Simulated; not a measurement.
# Cu2Li2P2, a composed functional: a self-consistent calculation at fixed positions

Program: an electronic-structure code (development build), plane waves with its own PAW datasets. The cell is a known structure type with other elements put in, then strained and with its atoms displaced. It was generated, and needn't be a real material.

## Input

Lengths are in Å, energies in eV and positions fractional. Keys for the starting density, mixing and convergence are left out.

```yaml
crystal:
  lattice:
    - [3.874848, -0.044328, -0.070998]
    - [-0.044328, 3.7421, 0.037946]
    - [-0.115856, 0.06192, 6.083338]
  atoms:
    - { symbol: Cu, position: [0.984224, 0.004877, 0.997587] }
    - { symbol: Cu, position: [0.533956, 0.501925, 0.99993] }
    - { symbol: Li, position: [0.494952, 0.006264, 0.766239] }
    - { symbol: Li, position: [0.012077, 0.484028, 0.250055] }
    - { symbol: P, position: [0.500252, 0.007459, 0.242282] }
    - { symbol: P, position: [0.003158, 0.49128, 0.766339] }
kpoints:
  mp_grid: { grid: [5, 5, 3], shift: [0.0, 0.5, 0.0] }
magnetization:
  spin_polarized: false
scf:
  occupations: { method: fermi_dirac }
  lower_state_search: "off"
hamiltonian:
  pseudopotentials: { kind: paw }
  xc: { exchange: slater, correlation: none }
basis:
  ecutwfc: 420
```

## Result

- Free energy: -14755.9911 eV per cell, -2459.3319 eV per atom (its zero depends on the PAW datasets)
- Energy extrapolated to zero smearing: -14755.9617 eV per cell
- Valence electrons: 54
- k-points at the start of the run: 38
- Spin: not polarised

Electrons near each atom are the smooth valence density's integral over a sphere (radii in Å: Cu 1.40, Li 1.40, P 1.39). The spheres may overlap, only waves up to 11 Å⁻¹ are summed, and the values aren't ionic charges.

| Atom | Electrons |
|---|---|
| Cu 1 | 19.04 |
| Cu 2 | 19.02 |
| Li 3 | 3.11 |
| Li 4 | 3.04 |
| P 5 | 4.43 |
| P 6 | 4.50 |

Long-wave Fourier components of the smooth valence density, as its integral over the cell times exp(-iG·r), in electrons:

| h k l | d, Å | Re | Im |
|---|---|---|---|
| 0 0 1 | 6.079 | 36.1 | 0.25 |
| 1 0 0 | 3.872 | 0.28 | 4.72 |
| 0 1 0 | 3.741 | 0.01 | -0.85 |
| 1 0 -1 | 3.322 | 0.24 | 4.17 |
| 0 1 1 | 3.214 | -0.01 | -0.25 |
| 1 0 1 | 3.212 | 0.10 | 4.99 |
| 0 1 -1 | 3.158 | 0.19 | -0.49 |
| 0 0 2 | 3.040 | 22.0 | 1.04 |
| 1 -1 0 | 2.721 | 21.1 | -0.75 |
| 1 1 0 | 2.660 | 21.0 | -2.14 |
| 1 -1 -1 | 2.522 | 25.5 | -1.14 |
| 1 1 -1 | 2.447 | 25.3 | -2.25 |
| 1 -1 1 | 2.447 | 25.5 | -0.73 |
| 1 0 -2 | 2.435 | 0.24 | 3.97 |

This state isn't known to be the ground state.
